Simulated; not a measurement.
# Er2O2I2, a composed functional: a self-consistent calculation at fixed positions

Program: an electronic-structure code (development build), plane waves with its own PAW datasets. The cell is a known structure type with other elements put in, at an estimated volume. It was generated, and needn't be a real material.

## Input

Lengths are in Å, energies in eV and positions fractional. Keys for the starting density, mixing and convergence are left out.

```yaml
crystal:
  lattice:
    - [3.98467052, 0.0, 0.0]
    - [0.0, 3.98467052, 0.0]
    - [0.0, 0.0, 8.77512126]
  atoms:
    - { symbol: Er, position: [0.0, 0.5, 0.135] }
    - { symbol: Er, position: [0.5, 0.0, 0.865] }
    - { symbol: O, position: [0.0, 0.0, 0.0] }
    - { symbol: O, position: [0.5, 0.5, 0.0] }
    - { symbol: I, position: [0.0, 0.5, 0.66] }
    - { symbol: I, position: [0.5, 0.0, 0.34] }
kpoints:
  mp_grid: { grid: [5, 5, 2], shift: [0.5, 0.5, 0.5] }
magnetization:
  spin_polarized: false
scf:
  occupations: { method: fermi_dirac }
  lower_state_search: "off"
hamiltonian:
  pseudopotentials: { kind: paw }
  xc: { exchange: { slater: 0.32, b88: 0.68 }, correlation: lyp }
basis:
  ecutwfc: 420
```

## Result

- Free energy: -40044.7327 eV per cell, -6674.1221 eV per atom (its zero depends on the PAW datasets)
- Energy extrapolated to zero smearing: -40044.1457 eV per cell
- Valence electrons: 90
- k-points at the start of the run: 6
- Spin: not polarised

Electrons near each atom are the smooth valence density's integral over a sphere (radii in Å: Er 1.40, O 0.95, I 1.40). The spheres may overlap, only waves up to 11 Å⁻¹ are summed, and the values aren't ionic charges.

| Atom | Electrons |
|---|---|
| Er 1 | 19.95 |
| Er 2 | 19.95 |
| O 3 | 5.64 |
| O 4 | 5.64 |
| I 5 | 15.13 |
| I 6 | 15.13 |

Long-wave Fourier components of the smooth valence density, as the integral over the cell of the density times exp(-iG·r), in electrons:

| h k l | d, Å | Re | Im |
|---|---|---|---|
| 0 0 1 | 8.775 | 22.0 | 0.00 |
| 0 0 2 | 4.388 | -4.73 | 0.00 |
| 0 1 1 | 3.628 | 0.00 | 4.32 |
| 0 1 -1 | 3.628 | 0.00 | -4.32 |
| 1 0 1 | 3.628 | 0.00 | -4.32 |
| 1 0 -1 | 3.628 | 0.00 | 4.32 |
| 0 1 2 | 2.950 | 0.00 | 46.5 |
| 0 1 -2 | 2.950 | 0.00 | -46.5 |
| 1 0 2 | 2.950 | 0.00 | -46.5 |
| 1 0 -2 | 2.950 | 0.00 | 46.5 |
| 0 0 3 | 2.925 | 4.87 | 0.00 |
| 1 1 0 | 2.818 | -38.1 | 0.00 |
| 1 -1 0 | 2.818 | -38.1 | 0.00 |
| 1 1 1 | 2.683 | 0.38 | 0.00 |

This state isn't known to be the ground state. Spin polarisation was switched off, and a magnetic state may lie much lower.
